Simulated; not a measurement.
# I2O2Br2, a composed functional: a self-consistent calculation at fixed positions

Program: an electronic-structure code (development build), plane waves with its own PAW datasets. The cell matches entry 9009193 of the Crystallography Open Database, at 1.009 times its volume per atom.

## Input

Lengths are in Å, energies in eV and positions fractional. Keys for the starting density, mixing and convergence are left out.

```yaml
crystal:
  lattice:
    - [4.060857, 0.0, 0.0]
    - [0.0, 3.621575, 0.0]
    - [0.0, 0.0, 8.674329]
  atoms:
    - { symbol: I, position: [0.0, 0.5, 0.113] }
    - { symbol: I, position: [0.5, 0.0, 0.887] }
    - { symbol: O, position: [0.0, 0.0, 0.98] }
    - { symbol: O, position: [0.5, 0.5, 0.02] }
    - { symbol: Br, position: [0.0, 0.0, 0.336] }
    - { symbol: Br, position: [0.5, 0.5, 0.664] }
kpoints:
  mp_grid: { grid: [5, 5, 2], shift: [0.5, 0.0, 0.5] }
magnetization:
  spin_polarized: false
scf:
  occupations: { method: fermi_dirac }
  lower_state_search: "off"
hamiltonian:
  pseudopotentials: { kind: paw }
  xc: { exchange: { rpw86: 0.88, pbe: 0.12 }, correlation: pbe }
basis:
  ecutwfc: 420
```

## Result

- Free energy: -21879.0503 eV per cell, -3646.5084 eV per atom (its zero depends on the PAW datasets)
- Energy extrapolated to zero smearing: -21879.0039 eV per cell
- Valence electrons: 60
- k-points at the start of the run: 9
- Spin: not polarised

Electrons near each atom are the smooth valence density's integral over a sphere (radii in Å: I 1.40, O 0.95, Br 1.40). The spheres may overlap, only waves up to 11 Å⁻¹ are summed, and the values aren't ionic charges.

| Atom | Electrons |
|---|---|
| I 1 | 15.24 |
| I 2 | 15.24 |
| O 3 | 5.74 |
| O 4 | 5.74 |
| Br 5 | 6.12 |
| Br 6 | 6.12 |

Long-wave Fourier components of the smooth valence density, as its integral over the cell times exp(-iG·r), in electrons:

| h k l | d, Å | Re | Im |
|---|---|---|---|
| 0 0 1 | 8.674 | 28.7 | 0.00 |
| 0 0 2 | 4.337 | 9.49 | 0.00 |
| 1 0 1 | 3.678 | 0.00 | -20.4 |
| 1 0 -1 | 3.678 | 0.00 | 20.4 |
| 0 1 1 | 3.342 | 0.00 | 9.51 |
| 0 1 -1 | 3.342 | 0.00 | -9.51 |
| 1 0 2 | 2.964 | 0.00 | -12.5 |
| 1 0 -2 | 2.964 | 0.00 | 12.5 |
| 0 0 3 | 2.891 | 3.08 | 0.00 |
| 0 1 2 | 2.780 | 0.00 | 25.0 |
| 0 1 -2 | 2.780 | 0.00 | -25.0 |
| 1 1 0 | 2.703 | -5.48 | 0.00 |
| 1 -1 0 | 2.703 | -5.48 | 0.00 |
| 1 1 1 | 2.580 | -7.42 | 0.00 |

This state isn't known to be the ground state.
